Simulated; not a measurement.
# Br4PdRb2, PBE: a self-consistent calculation at fixed positions

Program: an electronic-structure code (development build), plane waves with its own PAW datasets. The cell is a known structure type with other elements put in, then strained and with its atoms displaced. It was generated, and needn't be a real material.

## Input

Lengths are in Å, energies in eV and positions fractional. Keys for the starting density, mixing and convergence are left out.

```yaml
crystal:
  lattice:
    - [7.326006, -0.150459, -0.089228]
    - [-0.150459, 7.301574, 0.018919]
    - [-0.051894, 0.011003, 4.200608]
  atoms:
    - { symbol: Br, position: [0.207643, 0.214565, 0.985535] }
    - { symbol: Br, position: [0.721314, 0.209333, 0.036845] }
    - { symbol: Br, position: [0.795076, 0.79119, 0.0326] }
    - { symbol: Br, position: [0.234592, 0.796702, 0.009726] }
    - { symbol: Pd, position: [0.016506, 0.970817, 0.057794] }
    - { symbol: Rb, position: [0.501667, 0.988067, 0.52477] }
    - { symbol: Rb, position: [0.988325, 0.521426, 0.527725] }
kpoints:
  mp_grid: { grid: [3, 3, 4], shift: [0.5, 0.5, 0.0] }
magnetization:
  spin_polarized: false
scf:
  occupations: { method: cold, width: 0.0314 }
  lower_state_search: "off"
hamiltonian:
  pseudopotentials: { kind: paw }
  xc: pbe
basis:
  ecutwfc: 420
```

## Result

- Free energy: -24644.7190 eV per cell, -3520.6741 eV per atom (its zero depends on the PAW datasets)
- Energy extrapolated to zero smearing: -24644.7190 eV per cell
- Valence electrons: 64
- k-points at the start of the run: 19
- Spin: not polarised

Electrons near each atom are the smooth valence density's integral over a sphere (radii in Å: Br 1.40, Pd 1.40, Rb 1.40). The spheres may overlap, only waves up to 11 Å⁻¹ are summed, and the values aren't ionic charges.

| Atom | Electrons |
|---|---|
| Br 1 | 6.30 |
| Br 2 | 6.10 |
| Br 3 | 6.68 |
| Br 4 | 6.54 |
| Pd 5 | 18.15 |
| Rb 6 | 7.52 |
| Rb 7 | 7.48 |

Long-wave Fourier components of the smooth valence density, as its integral over the cell times exp(-iG·r), in electrons:

| h k l | d, Å | Re | Im |
|---|---|---|---|
| 1 0 0 | 7.320 | 19.2 | -1.10 |
| 0 1 0 | 7.297 | 22.5 | 4.38 |
| 1 -1 0 | 5.277 | 1.88 | -6.76 |
| 1 1 0 | 5.065 | 2.78 | 2.64 |
| 0 0 1 | 4.200 | 19.5 | -4.95 |
| 1 0 -1 | 3.682 | 12.9 | 2.65 |
| 2 0 0 | 3.660 | 9.08 | -4.13 |
| 0 2 0 | 3.648 | 8.87 | 4.66 |
| 0 1 1 | 3.647 | 17.0 | -3.95 |
| 0 1 -1 | 3.633 | 14.7 | 6.14 |
| 1 0 1 | 3.605 | 15.1 | -6.33 |
| 2 -1 0 | 3.327 | 12.6 | -6.93 |
| 1 -2 0 | 3.320 | 8.95 | -3.88 |
| 1 -1 -1 | 3.320 | 21.7 | 1.41 |

This state isn't known to be the ground state.
